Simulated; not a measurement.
# BaIrGe3, a composed functional: a self-consistent calculation at fixed positions

Program: an electronic-structure code (development build), plane waves with its own PAW datasets. The cell is a known structure type with other elements put in, at an estimated volume. It was generated, and needn't be a real material.

## Input

Lengths are in Å, energies in eV and positions fractional. Keys for the starting density, mixing and convergence are left out.

```yaml
crystal:
  lattice:
    - [0.0, 4.495005, 0.0]
    - [4.495005, 0.0, 0.0]
    - [2.247502, 2.247502, -5.040136]
  atoms:
    - { symbol: Ba, position: [0.0, 0.0, 0.0] }
    - { symbol: Ir, position: [0.6479, 0.6479, 0.7042] }
    - { symbol: Ge, position: [0.4004, 0.4004, 0.1992] }
    - { symbol: Ge, position: [0.7537, 0.2537, 0.4926] }
    - { symbol: Ge, position: [0.2537, 0.7537, 0.4926] }
kpoints:
  mp_grid: { grid: [3, 3, 2], shift: [0, 0, 0] }
magnetization:
  spin_polarized: false
scf:
  occupations: { method: fermi_dirac }
hamiltonian:
  pseudopotentials: { kind: paw }
  xc:
    exchange: pbe
    correlation: pbe
    exx: { coeff: 0.302, omega: 0.326 }
basis:
  ecutwfc: 420
```

## Result

The hybrid ran on the mesh above. Its free energy and density were then corrected to a 5×5×4 mesh, by adding the change that a PBE run showed between the two meshes.

- Free energy: -30783.5897 eV per cell, -6156.7179 eV per atom (its zero depends on the PAW datasets)
- Valence electrons: 69
- k-points at the start of the run: 8
- Spin: not polarised

Electrons near each atom are the smooth valence density's integral over a sphere (radii in Å: Ba 1.40, Ir 1.40, Ge 1.40). The spheres may overlap, only waves up to 11 Å⁻¹ are summed, and the values aren't ionic charges.

| Atom | Electrons |
|---|---|
| Ba 1 | 7.40 |
| Ir 2 | 16.20 |
| Ge 3 | 13.07 |
| Ge 4 | 13.12 |
| Ge 5 | 13.12 |

Long-wave Fourier components of the smooth valence density, as its integral over the cell times exp(-iG·r), in electrons:

| h k l | d, Å | Re | Im |
|---|---|---|---|
| 0 0 1 | 5.040 | -17.6 | 0.90 |
| 0 1 0 | 4.105 | -11.3 | 3.65 |
| 1 0 0 | 4.105 | -11.3 | 3.65 |
| 0 1 1 | 4.105 | -11.3 | -3.65 |
| 1 0 1 | 4.105 | -11.3 | -3.65 |
| 1 -1 0 | 3.178 | 4.29 | 0.00 |
| 1 1 1 | 3.178 | 4.30 | 0.00 |
| 0 1 -1 | 2.691 | 13.8 | -5.59 |
| 1 0 -1 | 2.691 | 13.8 | -5.59 |
| 0 1 2 | 2.691 | 13.8 | 5.60 |
| 1 0 2 | 2.691 | 13.8 | 5.60 |
| 1 1 0 | 2.688 | 21.0 | -0.75 |
| 1 1 2 | 2.688 | 21.0 | 0.75 |
| 1 -1 1 | 2.688 | 21.0 | 0.75 |

This state isn't known to be the ground state.
